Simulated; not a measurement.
# ZrPdO3, r2SCAN with spin-orbit coupling: a self-consistent calculation at fixed positions

Program: an electronic-structure code (development build), plane waves with its own PAW datasets. The cell is a known structure type with other elements put in, at an estimated volume. It was generated, and needn't be a real material.

## Input

Lengths are in Å, energies in eV and positions fractional. Keys for the starting density, mixing and convergence are left out.

```yaml
crystal:
  lattice:
    - [3.697648, 0.0, 0.0]
    - [0.0, 3.697648, 0.0]
    - [0.0, 0.0, 3.697648]
  atoms:
    - { symbol: Zr, position: [0.0, 0.0, 0.0] }
    - { symbol: Pd, position: [0.5, 0.5, 0.5], spin: 1, spin_axis: [1.0, 0.0, 0.0] }
    - { symbol: O, position: [0.5, 0.0, 0.0] }
    - { symbol: O, position: [0.0, 0.5, 0.0] }
    - { symbol: O, position: [0.0, 0.0, 0.5] }
kpoints:
  mp_grid: { grid: [5, 5, 5], shift: [0.0, 0.0, 0.0] }
magnetization:
  noncollinear: true
  spin_orbit: true
scf:
  occupations: { method: fermi_dirac }
hamiltonian:
  pseudopotentials: { kind: paw_fr }
  xc: r2scan
basis:
  ecutwfc: 500
```

## Result

- Free energy: -12870.5529 eV per cell, -2574.1106 eV per atom (its zero depends on the PAW datasets)
- Energy extrapolated to zero smearing: -12870.4928 eV per cell
- Valence electrons: 48
- k-points at the start of the run: 18
- Spin: spinor wavefunctions
- Total spin moment of the cell: about (1.9, 0.0, 0.0) μB

Electrons near each atom are the smooth valence density's integral over a sphere (radii in Å: Zr 1.40, Pd 1.40, O 0.95). The spheres may overlap, only waves up to 11 Å⁻¹ are summed, and the values aren't ionic charges. The spin moments are the program's own, under a smooth weight round each atom that overlaps its neighbours', so an atom can show some of a neighbour's spin and they needn't add up to the total.

| Atom | Electrons | Spin moment (x, y, z), μB |
|---|---|---|
| Zr 1 | 12.62 | 0.11, 0.00, 0.00 |
| Pd 2 | 16.83 | 1.00, 0.00, 0.00 |
| O 3 | 5.96 | 0.28, 0.00, 0.00 |
| O 4 | 5.96 | 0.29, 0.00, 0.00 |
| O 5 | 5.96 | 0.29, 0.00, 0.00 |

Long-wave Fourier components of the smooth valence density, as its integral over the cell times exp(-iG·r), in electrons:

| h k l | d, Å | Re | Im |
|---|---|---|---|
| 0 0 1 | 3.698 | -0.93 | 0.00 |
| 0 1 0 | 3.698 | -0.93 | 0.00 |
| 1 0 0 | 3.698 | -0.93 | 0.00 |
| 0 1 1 | 2.615 | 11.3 | 0.00 |
| 0 1 -1 | 2.615 | 11.3 | 0.00 |
| 1 0 1 | 2.615 | 11.3 | 0.00 |
| 1 0 -1 | 2.615 | 11.3 | 0.00 |
| 1 1 0 | 2.615 | 11.3 | 0.00 |
| 1 -1 0 | 2.615 | 11.3 | 0.00 |
| 1 1 1 | 2.135 | -14.6 | 0.00 |
| 1 1 -1 | 2.135 | -14.6 | 0.00 |
| 1 -1 1 | 2.135 | -14.6 | 0.00 |
| 1 -1 -1 | 2.135 | -14.6 | 0.00 |
| 0 0 2 | 1.849 | 17.7 | 0.00 |

This state isn't known to be the ground state.
